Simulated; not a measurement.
# RbF6Bi, r2SCAN: a self-consistent calculation at fixed positions

Program: an electronic-structure code (development build), plane waves with its own PAW datasets. The cell is a known structure type with other elements put in, at an estimated volume. It was generated, and needn't be a real material.

## Input

Lengths are in Å, energies in eV and positions fractional. Keys for the starting density, mixing and convergence are left out.

```yaml
crystal:
  lattice:
    - [3.91413, 2.25982, 2.722615]
    - [-3.91413, 2.25982, 2.722615]
    - [0.0, -4.51965, 2.722615]
  atoms:
    - { symbol: Rb, position: [0.5, 0.5, 0.5] }
    - { symbol: F, position: [0.716, 0.789, 0.103] }
    - { symbol: F, position: [0.103, 0.716, 0.789] }
    - { symbol: F, position: [0.789, 0.103, 0.716] }
    - { symbol: F, position: [0.284, 0.211, 0.897] }
    - { symbol: F, position: [0.897, 0.284, 0.211] }
    - { symbol: F, position: [0.211, 0.897, 0.284] }
    - { symbol: Bi, position: [0.0, 0.0, 0.0] }
kpoints:
  mp_grid: { grid: [4, 4, 4], shift: [0.0, 0.0, 0.0] }
magnetization:
  spin_polarized: false
scf:
  occupations: { method: fermi_dirac, width: 0.0201 }
  lower_state_search: "off"
hamiltonian:
  pseudopotentials: { kind: paw }
  xc: r2scan
basis:
  ecutwfc: 500
```

## Result

- Free energy: -20548.8175 eV per cell, -2568.6022 eV per atom (its zero depends on the PAW datasets)
- Energy extrapolated to zero smearing: -20548.8175 eV per cell
- Valence electrons: 66
- k-points at the start of the run: 14
- Spin: not polarised

Electrons near each atom are the smooth valence density's integral over a sphere (radii in Å: Rb 1.40, F 0.96, Bi 1.40). The spheres may overlap, only waves up to 11 Å⁻¹ are summed, and the values aren't ionic charges.

| Atom | Electrons |
|---|---|
| Rb 1 | 7.44 |
| F 2 | 6.76 |
| F 3 | 6.76 |
| F 4 | 6.76 |
| F 5 | 6.76 |
| F 6 | 6.76 |
| F 7 | 6.76 |
| Bi 8 | 13.80 |

Long-wave Fourier components of the smooth valence density, as its integral over the cell times exp(-iG·r), in electrons:

| h k l | d, Å | Re | Im |
|---|---|---|---|
| 0 0 1 | 5.217 | 15.5 | 0.00 |
| 0 1 0 | 5.217 | 15.5 | 0.00 |
| 1 0 0 | 5.217 | 15.5 | 0.00 |
| 0 1 -1 | 3.914 | 11.9 | 0.00 |
| 1 0 -1 | 3.914 | 11.9 | 0.00 |
| 1 -1 0 | 3.914 | 11.9 | 0.00 |
| 0 1 1 | 3.498 | 16.1 | 0.00 |
| 1 0 1 | 3.498 | 16.1 | 0.00 |
| 1 1 0 | 3.498 | 16.1 | 0.00 |
| 1 1 -1 | 3.131 | 10.5 | 0.00 |
| 1 -1 1 | 3.131 | 10.5 | 0.00 |
| 1 -1 -1 | 3.131 | 10.5 | 0.00 |
| 1 1 1 | 2.723 | -20.9 | 0.00 |
| 0 0 2 | 2.608 | -5.26 | 0.00 |

This state isn't known to be the ground state.
